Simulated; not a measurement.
# Hg4Br4Ag4S4, PBE: a self-consistent calculation at fixed positions

Program: an electronic-structure code (development build), plane waves with its own PAW datasets. The cell is a slab in vacuum. It was generated, and needn't be a real material.

## Input

Lengths are in Å, energies in eV and positions fractional. Keys for the starting density, mixing and convergence are left out.

```yaml
crystal:
  lattice:
    - [9.601046, 0.0, 0.0]
    - [-0.046045, -10.966515, 0.0]
    - [0.0, 0.0, 16.111222]
  atoms:
    - { symbol: Hg, position: [0.778021, 0.812385, 0.066214] }
    - { symbol: Hg, position: [0.246211, 0.396844, 0.205389] }
    - { symbol: Br, position: [0.96454, 0.850491, 0.216081] }
    - { symbol: Br, position: [0.011445, 0.281824, 0.086825] }
    - { symbol: Br, position: [0.469583, 0.898043, 0.212757] }
    - { symbol: Br, position: [0.521508, 0.289398, 0.066067] }
    - { symbol: Ag, position: [0.231235, 0.048169, 0.172348] }
    - { symbol: Ag, position: [0.209109, 0.775334, 0.25271] }
    - { symbol: Ag, position: [0.76679, 0.449982, 0.030724] }
    - { symbol: Ag, position: [0.803353, 0.167928, 0.122161] }
    - { symbol: S, position: [0.757282, 0.003627, 0.03463] }
    - { symbol: S, position: [0.747819, 0.603934, 0.153681] }
    - { symbol: S, position: [0.26123, 0.607295, 0.159135] }
    - { symbol: S, position: [0.236451, 0.014089, 0.01246] }
    - { symbol: Hg, position: [0.510271, 0.00106, 0.013445] }
    - { symbol: Hg, position: [0.468832, 0.600611, 0.137158] }
kpoints:
  mp_grid: { grid: [2, 2, 1], shift: [0.0, 0.5, 0.0] }
magnetization:
  spin_polarized: false
scf:
  occupations: { method: fermi_dirac }
  lower_state_search: "off"
hamiltonian:
  pseudopotentials: { kind: paw }
  xc: pbe
basis:
  ecutwfc: 420
```

## Result

- Free energy: -100353.7894 eV per cell, -6272.1118 eV per atom (its zero depends on the PAW datasets)
- Energy extrapolated to zero smearing: -100353.6460 eV per cell
- Valence electrons: 208
- k-points at the start of the run: 2
- Spin: not polarised

Electrons near each atom are the smooth valence density's integral over a sphere (radii in Å: Hg 1.40, Br 1.40, Ag 1.40, S 1.32). The spheres may overlap, only waves up to 11 Å⁻¹ are summed, and the values aren't ionic charges.

| Atom | Electrons |
|---|---|
| Hg 1 | 18.65 |
| Hg 2 | 18.46 |
| Br 3 | 6.03 |
| Br 4 | 6.05 |
| Br 5 | 5.98 |
| Br 6 | 5.97 |
| Ag 7 | 17.78 |
| Ag 8 | 17.94 |
| Ag 9 | 17.80 |
| Ag 10 | 18.05 |
| S 11 | 5.59 |
| S 12 | 5.06 |
| S 13 | 5.77 |
| S 14 | 4.99 |
| Hg 15 | 18.50 |
| Hg 16 | 18.82 |

Long-wave Fourier components of the smooth valence density, as the integral over the cell of the density times exp(-iG·r), in electrons:

| h k l | d, Å | Re | Im |
|---|---|---|---|
| 0 0 1 | 16.111 | 129 | -126 |
| 0 1 0 | 10.966 | 16.6 | 11.1 |
| 1 0 0 | 9.601 | -18.8 | -2.54 |
| 0 1 1 | 9.066 | 28.8 | -7.09 |
| 0 1 -1 | 9.066 | 0.08 | -4.44 |
| 1 0 1 | 8.248 | -49.9 | 34.5 |
| 1 0 -1 | 8.248 | 9.44 | 29.7 |
| 0 0 2 | 8.056 | 3.50 | -112 |
| 1 -1 0 | 7.239 | -4.63 | 5.92 |
| 1 1 0 | 7.209 | 6.39 | -11.3 |
| 1 -1 1 | 6.603 | 9.18 | -2.29 |
| 1 -1 -1 | 6.603 | -12.5 | 8.13 |
| 1 1 1 | 6.580 | -11.2 | -33.0 |
| 1 1 -1 | 6.580 | -7.44 | 6.23 |

This state isn't known to be the ground state.
